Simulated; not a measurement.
# PbSe2Ta, PBE: a self-consistent calculation at fixed positions

Program: an electronic-structure code (development build), plane waves with its own PAW datasets. The cell is a crystal's, with a point defect. It was generated, and needn't be a real material.

## Input

Lengths are in Å, energies in eV and positions fractional. Keys for the starting density, mixing and convergence are left out.

```yaml
crystal:
  lattice:
    - [3.45345, -0.012523, 0.006379]
    - [-1.73757, 2.97394, -0.02243]
    - [0.017339, -0.060384, 9.384834]
  atoms:
    - { symbol: Pb, position: [0.244031, 0.691167, 0.508773] }
    - { symbol: Se, position: [0.977424, 0.937211, 0.294621] }
    - { symbol: Se, position: [0.999563, 0.03905, 0.687202] }
    - { symbol: Ta, position: [0.061035, 0.049385, 0.049825] }
kpoints:
  mp_grid: { grid: [6, 6, 2], shift: [0.0, 0.5, 0.5] }
magnetization:
  spin_polarized: false
scf:
  occupations: { method: fermi_dirac }
  lower_state_search: "off"
hamiltonian:
  pseudopotentials: { kind: paw }
  xc: pbe
basis:
  ecutwfc: 420
```

## Result

- Free energy: -32773.0388 eV per cell, -8193.2597 eV per atom (its zero depends on the PAW datasets)
- Energy extrapolated to zero smearing: -32772.9757 eV per cell
- Valence electrons: 59
- k-points at the start of the run: 36
- Spin: not polarised

Electrons near each atom are the smooth valence density's integral over a sphere (radii in Å: Pb 1.40, Se 1.40, Ta 1.40). The spheres may overlap, only waves up to 11 Å⁻¹ are summed, and the values aren't ionic charges.

| Atom | Electrons |
|---|---|
| Pb 1 | 12.36 |
| Se 2 | 15.31 |
| Se 3 | 15.19 |
| Ta 4 | 10.86 |

Long-wave Fourier components of the smooth valence density, as the integral over the cell of the density times exp(-iG·r), in electrons:

| h k l | d, Å | Re | Im |
|---|---|---|---|
| 0 0 1 | 9.384 | -11.6 | -3.56 |
| 0 0 2 | 4.692 | -2.89 | -9.20 |
| 0 0 3 | 3.128 | 15.0 | -1.02 |
| 1 -1 0 | 2.994 | 20.4 | 1.97 |
| 1 0 0 | 2.975 | 27.7 | -8.22 |
| 0 1 0 | 2.967 | 23.8 | 6.55 |
| 1 -1 1 | 2.861 | 0.42 | -5.74 |
| 1 -1 -1 | 2.845 | 10.7 | -0.39 |
| 0 1 -1 | 2.840 | -3.98 | -6.51 |
| 1 0 -1 | 2.839 | -2.99 | 6.62 |
| 1 0 1 | 2.834 | -0.86 | 2.43 |
| 0 1 1 | 2.819 | 6.56 | -10.2 |
| 1 -1 2 | 2.535 | -13.2 | -2.06 |
| 0 1 -2 | 2.523 | -8.42 | 7.61 |

This state isn't known to be the ground state.
